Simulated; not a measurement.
# POC2H7, LDA: a self-consistent calculation at fixed positions

Program: an electronic-structure code (development build), plane waves with its own PAW datasets. The system is an isolated atom, molecule or cluster in a periodic box.

## Input

Lengths are in Å, energies in eV and positions fractional. Keys for the starting density, mixing and convergence are left out.

```yaml
crystal:
  lattice:
    - [11.882149, 0.0, 0.0]
    - [0.0, 10.65789, 0.0]
    - [0.0, 0.0, 11.249057]
  atoms:
    - { symbol: P, position: [0.422358351, 0.484271967, 0.353134932] }
    - { symbol: O, position: [0.521698849, 0.407130975, 0.436338008] }
    - { symbol: C, position: [0.520939915, 0.447934221, 0.563525372] }
    - { symbol: C, position: [0.591089067, 0.559310804, 0.580451876] }
    - { symbol: H, position: [0.334319569, 0.453915163, 0.42932836] }
    - { symbol: H, position: [0.441433751, 0.608847866, 0.419871796] }
    - { symbol: H, position: [0.447821349, 0.448460193, 0.586771456] }
    - { symbol: H, position: [0.563879998, 0.372722474, 0.612869114] }
    - { symbol: H, position: [0.532693033, 0.627277526, 0.646865068] }
    - { symbol: H, position: [0.665680431, 0.548694874, 0.618897125] }
    - { symbol: H, position: [0.606029794, 0.614208529, 0.496961257] }
kpoints:
  mp_grid: { grid: [1, 1, 1], shift: [0.0, 0.0, 0.0] }
magnetization:
  spin_polarized: false
scf:
  occupations: { method: fermi_dirac, width: 0.0325 }
  lower_state_search: "off"
hamiltonian:
  pseudopotentials: { kind: paw }
  xc: lda
basis:
  ecutwfc: 420
```

## Result

- Free energy: -1873.9841 eV per cell, -170.3622 eV per atom (its zero depends on the PAW datasets)
- Energy extrapolated to zero smearing: -1873.9841 eV per cell
- Valence electrons: 26
- k-points at the start of the run: 1
- Spin: not polarised

Electrons near each atom are the smooth valence density's integral over a sphere (radii in Å: P 1.39, O 0.95, C 1.06, H 0.66). The spheres may overlap, only waves up to 11 Å⁻¹ are summed, and the values aren't ionic charges.

| Atom | Electrons |
|---|---|
| P 1 | 5.28 |
| O 2 | 5.79 |
| C 3 | 4.90 |
| C 4 | 4.65 |
| H 5 | 0.76 |
| H 6 | 0.66 |
| H 7 | 1.15 |
| H 8 | 0.86 |
| H 9 | 0.70 |
| H 10 | 1.00 |
| H 11 | 0.82 |

Long-wave Fourier components of the smooth valence density, as its integral over the cell times exp(-iG·r), in electrons:

| h k l | d, Å | Re | Im |
|---|---|---|---|
| 1 0 0 | 11.882 | -22.5 | 1.76 |
| 0 0 1 | 11.249 | -20.6 | -1.10 |
| 0 1 0 | 10.658 | -22.2 | -2.64 |
| 1 0 1 | 8.169 | 14.2 | -1.03 |
| 1 0 -1 | 8.169 | 21.6 | -3.03 |
| 1 1 0 | 7.934 | 18.2 | 1.54 |
| 1 -1 0 | 7.934 | 20.0 | -4.09 |
| 0 1 1 | 7.737 | 15.7 | 3.45 |
| 0 1 -1 | 7.737 | 19.4 | 1.34 |
| 1 1 1 | 6.484 | -9.72 | -2.40 |
| 1 1 -1 | 6.484 | -19.3 | 0.45 |
| 1 -1 1 | 6.484 | -14.1 | 3.67 |
| 1 -1 -1 | 6.484 | -17.7 | 4.59 |
| 2 0 0 | 5.941 | 14.5 | -3.19 |

This state isn't known to be the ground state.
